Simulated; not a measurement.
# SiF4BaCl, PBE: a self-consistent calculation at fixed positions

Program: an electronic-structure code (development build), plane waves with its own PAW datasets. The system is an isolated atom, molecule or cluster in a periodic box.

## Input

Lengths are in Å, energies in eV and positions fractional. Keys for the starting density, mixing and convergence are left out.

```yaml
crystal:
  lattice:
    - [17.977033, 0.0, 0.0]
    - [0.0, 17.977033, 0.0]
    - [0.0, 0.0, 17.977033]
  atoms:
    - { symbol: Si, position: [0.5, 0.5, 0.5] }
    - { symbol: F, position: [0.434984765, 0.536390031, 0.517481368] }
    - { symbol: F, position: [0.565015235, 0.536390031, 0.517481368] }
    - { symbol: F, position: [0.5, 0.424988724, 0.519901865] }
    - { symbol: F, position: [0.5, 0.505949903, 0.419612603] }
    - { symbol: Ba, position: [0.351495579, 0.587792942, 0.385618066] }
    - { symbol: Cl, position: [0.5, 0.685281039, 0.387554464] }
kpoints:
  mp_grid: { grid: [1, 1, 1], shift: [0.0, 0.0, 0.0] }
magnetization:
  spin_polarized: true
scf:
  occupations: { method: cold, width: 0.0451 }
hamiltonian:
  pseudopotentials: { kind: paw }
  xc: pbe
basis:
  ecutwfc: 420
```

## Result

- Free energy: -10899.7689 eV per cell, -1557.1098 eV per atom (its zero depends on the PAW datasets)
- Energy extrapolated to zero smearing: -10899.7689 eV per cell
- Valence electrons: 49
- k-points at the start of the run: 1
- Spin: collinear
- Total spin moment of the cell: about 1.0 μB

Electrons near each atom are the smooth valence density's integral over a sphere (radii in Å: Si 1.40, F 0.96, Ba 1.40, Cl 1.28). The spheres may overlap, only waves up to 11 Å⁻¹ are summed, and the values aren't ionic charges. The spin moments are the program's own, from other spheres that don't overlap.

| Atom | Electrons | Spin moment, μB |
|---|---|---|
| Si 1 | 13.83 | 0.00 |
| F 2 | 6.98 | 0.00 |
| F 3 | 6.96 | 0.00 |
| F 4 | 6.95 | 0.00 |
| F 5 | 6.93 | 0.00 |
| Ba 6 | 7.24 | 0.06 |
| Cl 7 | 6.13 | 0.01 |

Long-wave Fourier components of the smooth valence density, as its integral over the cell times exp(-iG·r), in electrons:

| h k l | d, Å | Re | Im |
|---|---|---|---|
| 0 0 1 | 17.977 | -43.1 | -11.9 |
| 0 1 0 | 17.977 | -41.2 | 11.8 |
| 1 0 0 | 17.977 | -43.2 | -7.40 |
| 0 1 1 | 12.712 | 44.4 | -0.77 |
| 0 1 -1 | 12.712 | 29.4 | -16.7 |
| 1 0 1 | 12.712 | 33.8 | 14.7 |
| 1 0 -1 | 12.712 | 43.2 | -3.91 |
| 1 1 0 | 12.712 | 40.0 | -3.26 |
| 1 -1 0 | 12.712 | 32.6 | 15.4 |
| 1 1 1 | 10.379 | -38.0 | -5.77 |
| 1 1 -1 | 10.379 | -33.4 | 10.7 |
| 1 -1 1 | 10.379 | -20.3 | -14.9 |
| 1 -1 -1 | 10.379 | -40.3 | -7.70 |
| 0 0 2 | 8.989 | 29.0 | 16.2 |

This state isn't known to be the ground state.
